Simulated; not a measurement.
# Sr2Pd4, HSE06: a self-consistent calculation at fixed positions

Program: an electronic-structure code (development build), plane waves with its own PAW datasets. The cell is strained, with displaced atoms. It was generated, and needn't be a real material.

## Input

Lengths are in Å, energies in eV and positions fractional. Keys for the starting density, mixing and convergence are left out.

```yaml
crystal:
  lattice:
    - [0.036368, 3.827574, 3.895002]
    - [3.795269, -0.013159, 3.944529]
    - [3.821552, 3.903384, -0.039442]
  atoms:
    - { symbol: Sr, position: [0.964085, 0.020207, 0.975115], spin: 0.0 }
    - { symbol: Sr, position: [0.252689, 0.252781, 0.242278], spin: 0.0 }
    - { symbol: Pd, position: [0.703756, 0.64496, 0.598553], spin: 1.0 }
    - { symbol: Pd, position: [0.082711, 0.640631, 0.6456], spin: 1.0 }
    - { symbol: Pd, position: [0.634621, 0.590416, 0.160197], spin: 1.0 }
    - { symbol: Pd, position: [0.551107, 0.153974, 0.638591], spin: 1.0 }
kpoints:
  mp_grid: { grid: [2, 2, 2], shift: [0, 0, 0] }
magnetization:
  spin_polarized: true
scf:
  occupations: { method: fermi_dirac }
hamiltonian:
  pseudopotentials: { kind: paw }
  xc: hse06
basis:
  ecutwfc: 420
```

## Result

The hybrid ran on the mesh above. Its free energy and density were then corrected to a 4×4×4 mesh, by adding the change that a PBE run showed between the two meshes.

- Free energy: -34997.0459 eV per cell, -5832.8410 eV per atom (its zero depends on the PAW datasets)
- Valence electrons: 92
- k-points at the start of the run: 8
- Spin: collinear, with every site's spin moment under 0.01 μB

Electrons near each atom are the smooth valence density's integral over a sphere (radii in Å: Sr 1.40, Pd 1.40). The spheres may overlap, only waves up to 11 Å⁻¹ are summed, and the values aren't ionic charges.

| Atom | Electrons |
|---|---|
| Sr 1 | 8.15 |
| Sr 2 | 8.15 |
| Pd 3 | 17.70 |
| Pd 4 | 17.71 |
| Pd 5 | 17.43 |
| Pd 6 | 17.49 |

Long-wave Fourier components of the smooth valence density, as its integral over the cell times exp(-iG·r), in electrons:

| h k l | d, Å | Re | Im |
|---|---|---|---|
| 0 0 1 | 4.518 | -15.7 | 13.5 |
| 0 1 0 | 4.476 | -16.0 | 11.3 |
| 1 1 1 | 4.459 | -9.02 | -19.6 |
| 1 0 0 | 4.402 | -8.80 | 17.2 |
| 1 1 0 | 3.939 | -12.2 | 2.79 |
| 1 0 1 | 3.871 | 2.24 | 3.07 |
| 0 1 1 | 3.790 | 1.15 | -0.10 |
| 0 1 -1 | 2.793 | 8.75 | -7.90 |
| 1 2 1 | 2.735 | 9.69 | 7.24 |
| 1 1 2 | 2.731 | 8.51 | 8.16 |
| 2 1 1 | 2.730 | 10.2 | 12.7 |
| 1 0 -1 | 2.727 | 5.18 | -6.83 |
| 1 -1 0 | 2.686 | 9.39 | -15.6 |
| 1 1 -1 | 2.380 | 28.5 | -6.10 |

This state isn't known to be the ground state.
